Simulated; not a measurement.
# SmPt3, LDA +U: a self-consistent calculation at fixed positions

Program: an electronic-structure code (development build), plane waves with its own PAW datasets. The cell matches entry 2310230 of the Crystallography Open Database, at 0.981 times its volume per atom.

## Input

Lengths are in Å, energies in eV and positions fractional. Keys for the starting density, mixing and convergence are left out.

```yaml
crystal:
  lattice:
    - [4.03717566, 0.0, 0.0]
    - [0.0, 4.03717566, 0.0]
    - [0.0, 0.0, 4.03717566]
  atoms:
    - { symbol: Sm, position: [0.0, 0.0, 0.0] }
    - { symbol: Pt, position: [0.0, 0.5, 0.5] }
    - { symbol: Pt, position: [0.5, 0.0, 0.5] }
    - { symbol: Pt, position: [0.5, 0.5, 0.0] }
kpoints:
  mp_grid: { grid: [5, 5, 5], shift: [0.0, 0.0, 0.0] }
magnetization:
  spin_polarized: false
scf:
  occupations: { method: fermi_dirac, width: 0.035 }
hamiltonian:
  pseudopotentials: { kind: paw }
  xc: lda
  hubbard:
    projectors: all-electron-ortho-atomic
    sites: [{ species: Sm, l: f, u_eff: 6.08 }]
basis:
  ecutwfc: 420
```

## Result

- Free energy: -44779.2355 eV per cell, -11194.8089 eV per atom (its zero depends on the PAW datasets)
- Energy extrapolated to zero smearing: -44779.2187 eV per cell
- Valence electrons: 70
- k-points at the start of the run: 63 (the crystal's symmetry wasn't imposed)
- Spin: not polarised

Electrons near each atom are the smooth valence density's integral over a sphere (radii in Å: Sm 1.40, Pt 1.40). The spheres may overlap, only waves up to 11 Å⁻¹ are summed, and the values aren't ionic charges.

| Atom | Electrons |
|---|---|
| Sm 1 | 14.13 |
| Pt 2 | 17.11 |
| Pt 3 | 17.11 |
| Pt 4 | 17.11 |

Eigenvalues of the Hubbard occupation matrices (for one spin):

- Sm 1 4f: 0.01 0.01 0.01 0.01 0.69 0.99 0.99

Long-wave Fourier components of the smooth valence density, as its integral over the cell times exp(-iG·r), in electrons:

| h k l | d, Å | Re | Im |
|---|---|---|---|
| 0 0 1 | 4.037 | -2.37 | 0.00 |
| 0 1 0 | 4.037 | -2.39 | 0.00 |
| 1 0 0 | 4.037 | -2.38 | 0.00 |
| 0 1 1 | 2.855 | -2.09 | 0.00 |
| 0 1 -1 | 2.855 | -2.09 | 0.00 |
| 1 0 1 | 2.855 | -2.09 | 0.00 |
| 1 0 -1 | 2.855 | -2.11 | 0.00 |
| 1 1 0 | 2.855 | -2.09 | 0.00 |
| 1 -1 0 | 2.855 | -2.09 | 0.00 |
| 1 1 1 | 2.331 | 30.7 | 0.00 |
| 1 1 -1 | 2.331 | 30.7 | 0.00 |
| 1 -1 1 | 2.331 | 30.7 | 0.00 |
| 1 -1 -1 | 2.331 | 30.7 | 0.00 |
| 0 0 2 | 2.019 | 24.6 | 0.00 |

This state isn't known to be the ground state.
